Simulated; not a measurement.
# B3Bi2O9Co, PBE: a self-consistent calculation at fixed positions

Program: an electronic-structure code (development build), plane waves with its own PAW datasets. The cell is a stack of two films. It was generated, and needn't be a real material.

## Input

Lengths are in Å, energies in eV and positions fractional. Keys for the starting density, mixing and convergence are left out.

```yaml
crystal:
  lattice:
    - [5.993235, 0.108659, -0.068919]
    - [-0.528779, -3.96628, 0.03909]
    - [-0.091925, -0.066795, 8.142444]
  atoms:
    - { symbol: B, position: [0.416205, 0.967707, 0.246849] }
    - { symbol: B, position: [0.608764, 0.553624, 0.205762] }
    - { symbol: B, position: [0.169663, 0.198644, 0.474927] }
    - { symbol: Bi, position: [0.948722, 0.17286, 0.091189] }
    - { symbol: O, position: [0.460027, 0.692013, 0.252625] }
    - { symbol: O, position: [0.32587, 0.060409, 0.418073] }
    - { symbol: O, position: [0.805465, 0.709184, 0.133065] }
    - { symbol: O, position: [0.009827, 0.265936, 0.350973] }
    - { symbol: O, position: [0.267557, 0.965783, 0.090733] }
    - { symbol: O, position: [0.597742, 0.207366, 0.196074] }
    - { symbol: Co, position: [0.918712, 0.541346, 0.867513] }
    - { symbol: O, position: [0.667234, 0.539903, 0.708783] }
    - { symbol: O, position: [0.907772, 0.045546, 0.864983] }
    - { symbol: O, position: [0.157735, 0.553559, 0.715775] }
    - { symbol: Bi, position: [0.411235, 0.038332, 0.85893] }
kpoints:
  mp_grid: { grid: [3, 5, 3], shift: [0.0, 0.0, 0.0] }
magnetization:
  spin_polarized: false
scf:
  occupations: { method: fermi_dirac }
  lower_state_search: "off"
hamiltonian:
  pseudopotentials: { kind: paw }
  xc: pbe
basis:
  ecutwfc: 420
```

## Result

- Free energy: -35483.3110 eV per cell, -2365.5541 eV per atom (its zero depends on the PAW datasets)
- Energy extrapolated to zero smearing: -35483.2112 eV per cell
- Valence electrons: 110
- k-points at the start of the run: 23
- Spin: not polarised

Electrons near each atom are the smooth valence density's integral over a sphere (radii in Å: B 1.15, Bi 1.40, O 0.95, Co 1.39). The spheres may overlap, only waves up to 11 Å⁻¹ are summed, and the values aren't ionic charges.

| Atom | Electrons |
|---|---|
| B 1 | 6.21 |
| B 2 | 6.23 |
| B 3 | 4.44 |
| Bi 4 | 13.49 |
| O 5 | 6.47 |
| O 6 | 6.00 |
| O 7 | 5.98 |
| O 8 | 5.76 |
| O 9 | 5.86 |
| O 10 | 6.10 |
| Co 11 | 17.17 |
| O 12 | 5.38 |
| O 13 | 5.74 |
| O 14 | 5.42 |
| Bi 15 | 12.57 |

Long-wave Fourier components of the smooth valence density, as its integral over the cell times exp(-iG·r), in electrons:

| h k l | d, Å | Re | Im |
|---|---|---|---|
| 0 0 1 | 8.140 | 31.8 | -0.95 |
| 1 0 0 | 5.925 | 11.5 | 2.87 |
| 1 0 -1 | 4.837 | 13.2 | 3.74 |
| 1 0 1 | 4.745 | 10.0 | 20.3 |
| 0 0 2 | 4.070 | -16.9 | 11.2 |
| 0 1 0 | 3.956 | 3.78 | -7.85 |
| 0 1 1 | 3.581 | -2.18 | -12.8 |
| 1 -1 0 | 3.544 | -12.0 | -9.92 |
| 0 1 -1 | 3.535 | 11.8 | 14.6 |
| 1 0 -2 | 3.387 | 5.49 | -10.9 |
| 1 0 2 | 3.324 | 15.6 | 0.07 |
| 1 -1 -1 | 3.282 | -19.2 | 3.40 |
| 1 -1 1 | 3.218 | 4.57 | -15.1 |
| 1 1 0 | 3.083 | -14.8 | -23.7 |

This state isn't known to be the ground state.
